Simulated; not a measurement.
# SiBNa6Se6, LDA: a self-consistent calculation at fixed positions

Program: an electronic-structure code (development build), plane waves with its own PAW datasets. The cell is a crystal's, with a point defect. It was generated, and needn't be a real material.

## Input

Lengths are in Å, energies in eV and positions fractional. Keys for the starting density, mixing and convergence are left out.

```yaml
crystal:
  lattice:
    - [-0.011735, 6.777783, 0.023522]
    - [6.012636, -3.399328, 0.008073]
    - [-2.013988, 3.366183, -7.68979]
  atoms:
    - { symbol: Si, position: [0.913524, 0.753224, 0.767195] }
    - { symbol: B, position: [0.087965, 0.268977, 0.252602] }
    - { symbol: Na, position: [0.664471, 0.329436, 0.491969] }
    - { symbol: Na, position: [0.790756, 0.166918, 0.007684] }
    - { symbol: Na, position: [0.346313, 0.721187, 0.532937] }
    - { symbol: Na, position: [0.213804, 0.822366, 0.998985] }
    - { symbol: Se, position: [0.58427, 0.74739, 0.776595] }
    - { symbol: Se, position: [0.347973, 0.281468, 0.260998] }
    - { symbol: Na, position: [0.549014, 0.520727, 0.985833] }
    - { symbol: Na, position: [0.00986, 0.034212, 0.472843] }
    - { symbol: Se, position: [0.212071, 0.029741, 0.731386] }
    - { symbol: Se, position: [0.915519, 0.492787, 0.746955] }
    - { symbol: Se, position: [0.773168, 0.967173, 0.278352] }
    - { symbol: Se, position: [0.097098, 0.500644, 0.240964] }
kpoints:
  mp_grid: { grid: [3, 3, 3], shift: [0.5, 0.0, 0.5] }
magnetization:
  spin_polarized: false
scf:
  occupations: { method: fermi_dirac }
  lower_state_search: "off"
hamiltonian:
  pseudopotentials: { kind: paw }
  xc: lda
basis:
  ecutwfc: 420
```

## Result

- Free energy: -41860.7374 eV per cell, -2990.0527 eV per atom (its zero depends on the PAW datasets)
- Energy extrapolated to zero smearing: -41860.6750 eV per cell
- Valence electrons: 157
- k-points at the start of the run: 14
- Spin: not polarised

Electrons near each atom are the smooth valence density's integral over a sphere (radii in Å: Si 1.40, B 1.15, Na 1.40, Se 1.40). The spheres may overlap, only waves up to 11 Å⁻¹ are summed, and the values aren't ionic charges.

| Atom | Electrons |
|---|---|
| Si 1 | 5.63 |
| B 2 | 3.96 |
| Na 3 | 8.34 |
| Na 4 | 8.27 |
| Na 5 | 8.45 |
| Na 6 | 8.30 |
| Se 7 | 15.24 |
| Se 8 | 15.46 |
| Na 9 | 8.44 |
| Na 10 | 8.43 |
| Se 11 | 15.38 |
| Se 12 | 15.69 |
| Se 13 | 15.11 |
| Se 14 | 15.62 |

Long-wave Fourier components of the smooth valence density, as its integral over the cell times exp(-iG·r), in electrons:

| h k l | d, Å | Re | Im |
|---|---|---|---|
| 0 0 1 | 7.695 | -1.83 | 0.72 |
| 0 1 0 | 5.807 | -1.58 | 0.89 |
| 1 0 0 | 5.722 | 8.77 | -2.73 |
| 1 -1 1 | 5.721 | 23.0 | -5.32 |
| 0 1 -1 | 5.337 | 21.8 | 5.00 |
| 1 -1 0 | 5.270 | 3.44 | 7.21 |
| 1 0 1 | 5.232 | -11.6 | -1.41 |
| 0 1 1 | 4.153 | -33.1 | 5.86 |
| 1 0 -1 | 4.140 | 1.79 | 7.24 |
| 1 -1 2 | 4.121 | -18.5 | 4.27 |
| 0 0 2 | 3.847 | -34.6 | 6.86 |
| 0 1 -2 | 3.668 | 6.92 | -3.16 |
| 1 -1 -1 | 3.646 | -25.2 | 6.91 |
| 1 0 2 | 3.621 | -25.6 | 4.11 |

This state isn't known to be the ground state.
